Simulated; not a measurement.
# Cu5Pr, PBEsol: a self-consistent calculation at fixed positions

Program: an electronic-structure code (development build), plane waves with its own PAW datasets. The cell is a known structure type with other elements put in, at an estimated volume. It was generated, and needn't be a real material.

## Input

Lengths are in Å, energies in eV and positions fractional. Keys for the starting density, mixing and convergence are left out.

```yaml
crystal:
  lattice:
    - [2.53217586, 4.38585622, 0.0]
    - [-2.53217586, 4.38585622, 0.0]
    - [0.0, 0.0, 4.1833736]
  atoms:
    - { symbol: Cu, position: [0.3333, 0.3334, 0.0], spin: 1, spin_axis: [0.0, 0.0, 1.0] }
    - { symbol: Cu, position: [0.6666, 0.6667, 0.0], spin: -1, spin_axis: [0.0, 0.0, 1.0] }
    - { symbol: Cu, position: [0.5, 0.5, 0.5], spin: 1, spin_axis: [0.0, 0.0, 1.0] }
    - { symbol: Cu, position: [0.5, 0.0, 0.5], spin: -1, spin_axis: [0.0, 0.0, 1.0] }
    - { symbol: Cu, position: [0.0, 0.5, 0.5], spin: 1, spin_axis: [0.0, 0.0, 1.0] }
    - { symbol: Pr, position: [0.0, 0.0, 0.0], spin: -2, spin_axis: [0.0, 0.0, 1.0] }
kpoints:
  mp_grid: { grid: [4, 4, 4], shift: [0.0, 0.0, 0.0] }
magnetization:
  noncollinear: true
  spin_orbit: false
scf:
  occupations: { method: gaussian, width: 0.0262 }
hamiltonian:
  pseudopotentials: { kind: paw }
  xc: pbesol
basis:
  ecutwfc: 420
```

## Result

- Free energy: -39785.7806 eV per cell, -6630.9634 eV per atom (its zero depends on the PAW datasets)
- Energy extrapolated to zero smearing: -39785.7774 eV per cell
- Valence electrons: 108
- k-points at the start of the run: 30
- Spin: spinor wavefunctions
- Total spin moment of the cell: about (0.0, 0.0, -2.6) μB

Electrons near each atom are the smooth valence density's integral over a sphere (radii in Å: Cu 1.40, Pr 1.40). The spheres may overlap, only waves up to 11 Å⁻¹ are summed, and the values aren't ionic charges. The spin moments are the program's own, under a smooth weight round each atom that overlaps its neighbours', so an atom can show some of a neighbour's spin and they needn't add up to the total.

| Atom | Electrons | Spin moment (x, y, z), μB |
|---|---|---|
| Cu 1 | 18.74 | 0.00, 0.00, -0.03 |
| Cu 2 | 18.74 | 0.00, 0.00, -0.03 |
| Cu 3 | 18.78 | 0.00, 0.00, -0.04 |
| Cu 4 | 18.78 | 0.00, 0.00, -0.04 |
| Cu 5 | 18.78 | 0.00, 0.00, -0.04 |
| Pr 6 | 10.46 | 0.00, 0.00, -1.98 |

Long-wave Fourier components of the smooth valence density, as its integral over the cell times exp(-iG·r), in electrons:

| h k l | d, Å | Re | Im |
|---|---|---|---|
| 0 1 0 | 4.386 | -24.8 | 0.01 |
| 1 0 0 | 4.386 | -24.8 | -0.01 |
| 1 1 0 | 4.386 | -24.8 | 0.00 |
| 0 0 1 | 4.183 | -8.25 | 0.00 |
| 0 1 1 | 3.027 | 5.69 | 0.00 |
| 0 1 -1 | 3.027 | 5.69 | 0.00 |
| 1 0 1 | 3.027 | 5.69 | 0.00 |
| 1 0 -1 | 3.027 | 5.69 | 0.00 |
| 1 1 1 | 3.027 | 5.69 | 0.00 |
| 1 1 -1 | 3.027 | 5.69 | 0.00 |
| 1 -1 0 | 2.532 | 17.6 | 0.02 |
| 1 2 0 | 2.532 | 17.6 | -0.01 |
| 2 1 0 | 2.532 | 17.6 | 0.01 |
| 0 2 0 | 2.193 | 27.4 | 0.01 |

This state isn't known to be the ground state. An open f shell has many self-consistent states, and a run often ends in a higher one.
